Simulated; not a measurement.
# CdTiB3, LDA: a self-consistent calculation at fixed positions

Program: an electronic-structure code (development build), plane waves with its own PAW datasets. The cell is a slab in vacuum. It was generated, and needn't be a real material.

## Input

Lengths are in Å, energies in eV and positions fractional. Keys for the starting density, mixing and convergence are left out.

```yaml
crystal:
  lattice:
    - [3.583974, 0.0, 0.0]
    - [-0.000391, -5.06751, 0.0]
    - [0.0, 0.0, 18.43493981]
  atoms:
    - { symbol: Cd, position: [0.993992, 0.134531, 0.46108097] }
    - { symbol: Ti, position: [0.500317, 0.656789, 0.46661514] }
    - { symbol: B, position: [0.021899, 0.884273, 0.53891903] }
    - { symbol: B, position: [0.511756, 0.116098, 0.4635268] }
    - { symbol: B, position: [0.97548, 0.404559, 0.53607575] }
kpoints:
  mp_grid: { grid: [5, 4, 1], shift: [0.0, 0.5, 0.0] }
magnetization:
  spin_polarized: false
scf:
  occupations: { method: fermi_dirac }
hamiltonian:
  pseudopotentials: { kind: paw }
  xc: lda
efield:
  axis: 3
  dipole_correction: true
  amplitude: -0.129
basis:
  ecutwfc: 420
```

## Result

- Free energy: -11003.5632 eV per cell, -2200.7126 eV per atom (its zero depends on the PAW datasets)
- Energy extrapolated to zero smearing: -11003.4795 eV per cell
- Valence electrons: 41
- k-points at the start of the run: 10
- Spin: not polarised

Electrons near each atom are the smooth valence density's integral over a sphere (radii in Å: Cd 1.40, Ti 1.40, B 1.15). The spheres may overlap, only waves up to 11 Å⁻¹ are summed, and the values aren't ionic charges.

| Atom | Electrons |
|---|---|
| Cd 1 | 20.19 |
| Ti 2 | 10.76 |
| B 3 | 2.52 |
| B 4 | 3.61 |
| B 5 | 2.47 |

Long-wave Fourier components of the smooth valence density, as its integral over the cell times exp(-iG·r), in electrons:

| h k l | d, Å | Re | Im |
|---|---|---|---|
| 0 0 1 | 18.435 | -39.2 | -6.47 |
| 0 0 2 | 9.217 | 34.4 | 12.1 |
| 0 0 3 | 6.145 | -27.4 | -16.4 |
| 0 1 0 | 5.067 | 7.50 | -5.94 |
| 0 1 1 | 4.886 | -9.02 | 3.56 |
| 0 1 -1 | 4.886 | -5.25 | 7.71 |
| 0 0 4 | 4.609 | 19.4 | 19.1 |
| 0 1 2 | 4.441 | 9.60 | -0.92 |
| 0 1 -2 | 4.441 | 2.63 | -8.63 |
| 0 1 3 | 3.910 | -9.23 | -1.61 |
| 0 1 -3 | 3.910 | -0.03 | 8.64 |
| 0 0 5 | 3.687 | -11.6 | -20.0 |
| 1 0 0 | 3.584 | 8.02 | 0.74 |
| 1 0 1 | 3.518 | -7.47 | -1.55 |

This state isn't known to be the ground state.
